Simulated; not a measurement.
# B, B3LYP: a self-consistent calculation at fixed positions

Program: an electronic-structure code (development build), plane waves with its own PAW datasets. The system is an isolated atom, molecule or cluster in a periodic box.

## Input

Lengths are in Å, energies in eV and positions fractional. Keys for the starting density, mixing and convergence are left out.

```yaml
crystal:
  lattice:
    - [7.684017, 0.0, 0.0]
    - [0.0, 8.100186, 0.0]
    - [0.0, 0.0, 7.727809]
  atoms:
    - { symbol: B, position: [0.5, 0.5, 0.5], spin: 1.0 }
kpoints:
  mp_grid: { grid: [1, 1, 1], shift: [0, 0, 0] }
magnetization:
  spin_polarized: true
scf:
  occupations: { method: fermi_dirac }
hamiltonian:
  pseudopotentials: { kind: paw }
  xc: b3lyp
basis:
  ecutwfc: 420
```

## Result

- Free energy: -151.1132 eV per cell, -151.1132 eV per atom (its zero depends on the PAW datasets)
- Energy extrapolated to zero smearing: -151.1132 eV per cell
- Valence electrons: 3
- k-points at the start of the run: 1
- Spin: collinear
- Total spin moment of the cell: about 1.0 μB

Electrons near each atom are the smooth valence density's integral over a sphere (radii in Å: B 1.15). The spheres may overlap, only waves up to 11 Å⁻¹ are summed, and the values aren't ionic charges. The spin moments are the program's own, from other spheres that don't overlap.

| Atom | Electrons | Spin moment, μB |
|---|---|---|
| B 1 | 1.90 | 1.00 |

Long-wave Fourier components of the smooth valence density, as its integral over the cell times exp(-iG·r), in electrons:

| h k l | d, Å | Re | Im |
|---|---|---|---|
| 0 1 0 | 8.100 | -2.55 | 0.00 |
| 0 0 1 | 7.728 | -2.59 | 0.00 |
| 1 0 0 | 7.684 | -2.60 | 0.00 |
| 0 1 1 | 5.591 | 2.11 | 0.00 |
| 0 1 -1 | 5.591 | 2.33 | 0.00 |
| 1 1 0 | 5.575 | 2.13 | 0.00 |
| 1 -1 0 | 5.575 | 2.32 | 0.00 |
| 1 0 1 | 5.449 | 2.20 | 0.00 |
| 1 0 -1 | 5.449 | 2.31 | 0.00 |
| 1 1 1 | 4.521 | -1.72 | 0.00 |
| 1 1 -1 | 4.521 | -2.00 | 0.00 |
| 1 -1 1 | 4.521 | -2.07 | 0.00 |
| 1 -1 -1 | 4.521 | -1.98 | 0.00 |
| 0 2 0 | 4.050 | 1.61 | 0.00 |

This state isn't known to be the ground state.
